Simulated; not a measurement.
# Cu2K2O4, r2SCAN: a self-consistent calculation at fixed positions

Program: an electronic-structure code (development build), plane waves with its own PAW datasets. The cell matches entry 1530993 of the Crystallography Open Database, at 0.996 times its volume per atom.

## Input

Lengths are in Å, energies in eV and positions fractional. Keys for the starting density, mixing and convergence are left out.

```yaml
crystal:
  lattice:
    - [2.18485796, 5.84243504, 0.0]
    - [2.18485796, -5.84243504, 0.0]
    - [0.0, 0.0, -5.41045741]
  atoms:
    - { symbol: Cu, position: [0.0059, 0.9941, 0.75] }
    - { symbol: Cu, position: [0.9941, 0.0059, 0.25] }
    - { symbol: K, position: [0.3005, 0.6995, 0.75] }
    - { symbol: K, position: [0.6995, 0.3005, 0.25] }
    - { symbol: O, position: [0.1049, 0.8951, 0.0] }
    - { symbol: O, position: [0.8951, 0.1049, 0.5] }
    - { symbol: O, position: [0.8951, 0.1049, 0.0] }
    - { symbol: O, position: [0.1049, 0.8951, 0.5] }
kpoints:
  mp_grid: { grid: [5, 5, 4], shift: [0.5, 0.5, 0.0] }
magnetization:
  spin_polarized: true
scf:
  occupations: { method: fermi_dirac }
hamiltonian:
  pseudopotentials: { kind: paw }
  xc: r2scan
basis:
  ecutwfc: 500
```

## Result

- Free energy: -18620.5306 eV per cell, -2327.5663 eV per atom (its zero depends on the PAW datasets)
- Energy extrapolated to zero smearing: -18620.5298 eV per cell
- Valence electrons: 80
- k-points at the start of the run: 27
- Spin: collinear, with every site's spin moment under 0.01 μB

Electrons near each atom are the smooth valence density's integral over a sphere (radii in Å: Cu 1.40, K 1.40, O 0.95). The spheres may overlap, only waves up to 11 Å⁻¹ are summed, and the values aren't ionic charges.

| Atom | Electrons |
|---|---|
| Cu 1 | 19.93 |
| Cu 2 | 19.93 |
| K 3 | 7.86 |
| K 4 | 7.86 |
| O 5 | 5.67 |
| O 6 | 5.67 |
| O 7 | 5.67 |
| O 8 | 5.67 |

Long-wave Fourier components of the smooth valence density, as its integral over the cell times exp(-iG·r), in electrons:

| h k l | d, Å | Re | Im |
|---|---|---|---|
| 1 -1 0 | 5.842 | 28.3 | 0.00 |
| 0 1 0 | 4.093 | 44.7 | 0.00 |
| 1 0 0 | 4.093 | 44.7 | 0.00 |
| 1 -1 1 | 3.970 | -5.04 | 0.00 |
| 1 -1 -1 | 3.970 | 5.04 | 0.00 |
| 0 1 1 | 3.264 | -11.5 | 0.00 |
| 0 1 -1 | 3.264 | 11.5 | 0.00 |
| 1 0 1 | 3.264 | 11.5 | 0.00 |
| 1 0 -1 | 3.264 | -11.5 | 0.00 |
| 2 -2 0 | 2.921 | 15.3 | 0.00 |
| 1 -2 0 | 2.908 | 29.1 | 0.00 |
| 2 -1 0 | 2.908 | 29.1 | 0.00 |
| 0 0 2 | 2.705 | -19.6 | 0.00 |
| 2 -2 1 | 2.571 | 12.2 | 0.00 |

This state isn't known to be the ground state.
